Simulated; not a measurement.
# Sr2GaTaO6, PBE with spin-orbit coupling: a self-consistent calculation at fixed positions

Program: an electronic-structure code (development build), plane waves with its own PAW datasets. The cell matches entry 2100516 of the Crystallography Open Database, at 1.016 times its volume per atom.

## Input

Lengths are in Å, energies in eV and positions fractional. Keys for the starting density, mixing and convergence are left out.

```yaml
crystal:
  lattice:
    - [0.0, 5.605188, 0.0]
    - [5.605188, 0.0, 0.0]
    - [2.802594, 2.802594, -3.96854]
  atoms:
    - { symbol: Sr, position: [0.75, 0.25, 0.5] }
    - { symbol: Sr, position: [0.25, 0.75, 0.5] }
    - { symbol: Ga, position: [0.0, 0.0, 0.0] }
    - { symbol: Ta, position: [0.5, 0.5, 0.0] }
    - { symbol: O, position: [0.2499, 0.2499, 0.5002] }
    - { symbol: O, position: [0.7501, 0.7501, 0.4998] }
    - { symbol: O, position: [0.2327, 0.2671, 0.0] }
    - { symbol: O, position: [0.2671, 0.7673, 0.0] }
    - { symbol: O, position: [0.7673, 0.7329, 0.0] }
    - { symbol: O, position: [0.7329, 0.2327, 0.0] }
kpoints:
  mp_grid: { grid: [4, 4, 5], shift: [0.0, 0.0, 0.0] }
magnetization:
  noncollinear: true
  spin_orbit: true
scf:
  occupations: { method: fermi_dirac }
hamiltonian:
  pseudopotentials: { kind: paw_fr }
  xc: pbe
basis:
  ecutwfc: 420
```

## Result

- Free energy: -24244.8258 eV per cell, -2424.4826 eV per atom (its zero depends on the PAW datasets)
- Energy extrapolated to zero smearing: -24244.8258 eV per cell
- Valence electrons: 82
- k-points at the start of the run: 42
- Spin: spinor wavefunctions, with every site's spin moment under 0.01 μB

Electrons near each atom are the smooth valence density's integral over a sphere (radii in Å: Sr 1.40, Ga 1.40, Ta 1.40, O 0.95). The spheres may overlap, only waves up to 11 Å⁻¹ are summed, and the values aren't ionic charges.

| Atom | Electrons |
|---|---|
| Sr 1 | 8.04 |
| Sr 2 | 8.04 |
| Ga 3 | 12.85 |
| Ta 4 | 11.96 |
| O 5 | 5.76 |
| O 6 | 5.76 |
| O 7 | 5.76 |
| O 8 | 5.76 |
| O 9 | 5.76 |
| O 10 | 5.76 |

Long-wave Fourier components of the smooth valence density, as the integral over the cell of the density times exp(-iG·r), in electrons:

| h k l | d, Å | Re | Im |
|---|---|---|---|
| 0 1 0 | 4.579 | 1.53 | 0.00 |
| 0 1 1 | 4.579 | 1.53 | 0.00 |
| 1 0 0 | 4.579 | 1.53 | 0.00 |
| 1 0 1 | 4.579 | 1.53 | 0.00 |
| 0 0 1 | 3.969 | 16.6 | 0.00 |
| 1 1 1 | 3.963 | 16.4 | 0.00 |
| 1 -1 0 | 3.963 | 16.4 | 0.00 |
| 1 1 0 | 2.804 | 14.2 | 0.00 |
| 1 1 2 | 2.804 | 14.2 | 0.00 |
| 1 -1 1 | 2.804 | 14.2 | 0.00 |
| 1 -1 -1 | 2.804 | 14.2 | 0.00 |
| 0 2 1 | 2.803 | 14.8 | 0.00 |
| 2 0 1 | 2.803 | 14.8 | 0.00 |
| 0 1 2 | 2.393 | 3.14 | 0.00 |

This state isn't known to be the ground state.
